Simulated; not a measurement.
# O2SNd2, PBE with spin-orbit coupling: a self-consistent calculation at fixed positions

Program: an electronic-structure code (development build), plane waves with its own PAW datasets. The cell matches entry 4124662 of the Crystallography Open Database, at 1.021 times its volume per atom.

## Input

Lengths are in Å, energies in eV and positions fractional. Keys for the starting density, mixing and convergence are left out.

```yaml
crystal:
  lattice:
    - [3.973644, 0.0, 0.0]
    - [-1.986822, 3.44128, 0.0]
    - [0.0, 0.0, 6.837568]
  atoms:
    - { symbol: O, position: [0.3333, 0.6667, 0.64] }
    - { symbol: O, position: [0.6667, 0.3333, 0.36] }
    - { symbol: S, position: [0.0, 0.0, 0.0] }
    - { symbol: Nd, position: [0.3333, 0.6667, 0.29], spin: 3, spin_axis: [0.31077, 0.34846, 0.88431] }
    - { symbol: Nd, position: [0.6667, 0.3333, 0.71], spin: 3, spin_axis: [0.31077, 0.34846, 0.88431] }
kpoints:
  mp_grid: { grid: [5, 5, 3], shift: [0.0, 0.0, 0.0] }
magnetization:
  noncollinear: true
  spin_orbit: true
scf:
  occupations: { method: gaussian, width: 0.0698 }
hamiltonian:
  pseudopotentials: { kind: paw_fr }
  xc: pbe
basis:
  ecutwfc: 420
```

## Result

- Free energy: -16723.2806 eV per cell, -3344.6561 eV per atom (its zero depends on the PAW datasets)
- Energy extrapolated to zero smearing: -16723.2806 eV per cell
- Valence electrons: 46
- k-points at the start of the run: 38
- Spin: spinor wavefunctions
- Total spin moment of the cell: about (-0.3, 0.1, 5.7) μB

Electrons near each atom are the smooth valence density's integral over a sphere (radii in Å: O 0.95, S 1.32, Nd 1.40). The spheres may overlap, only waves up to 11 Å⁻¹ are summed, and the values aren't ionic charges. The spin moments are the program's own, under a smooth weight round each atom that overlaps its neighbours', so an atom can show some of a neighbour's spin and they needn't add up to the total.

| Atom | Electrons | Spin moment (x, y, z), μB |
|---|---|---|
| O 1 | 5.69 | 0.00, 0.00, 0.05 |
| O 2 | 5.69 | 0.00, 0.00, 0.05 |
| S 3 | 5.35 | 0.00, 0.00, -0.04 |
| Nd 4 | 11.56 | -0.13, 0.04, 2.70 |
| Nd 5 | 11.56 | -0.13, 0.04, 2.70 |

Long-wave Fourier components of the smooth valence density, as its integral over the cell times exp(-iG·r), in electrons:

| h k l | d, Å | Re | Im |
|---|---|---|---|
| 0 0 1 | 6.838 | -7.85 | 0.00 |
| 0 1 0 | 3.441 | -9.36 | 0.00 |
| 1 0 0 | 3.441 | -9.36 | 0.00 |
| 1 -1 0 | 3.441 | -9.37 | 0.00 |
| 0 0 2 | 3.419 | -11.9 | 0.00 |
| 0 1 1 | 3.074 | 12.7 | 0.00 |
| 0 1 -1 | 3.074 | 2.34 | 0.00 |
| 1 0 1 | 3.074 | 2.34 | 0.00 |
| 1 0 -1 | 3.074 | 12.7 | 0.00 |
| 1 -1 1 | 3.074 | 12.7 | 0.00 |
| 1 -1 -1 | 3.074 | 2.34 | 0.00 |
| 0 1 2 | 2.425 | 8.98 | 0.00 |
| 0 1 -2 | 2.425 | 4.08 | 0.00 |
| 1 0 2 | 2.425 | 4.08 | 0.00 |

This state isn't known to be the ground state. An open f shell has many self-consistent states, and a run often ends in a higher one.
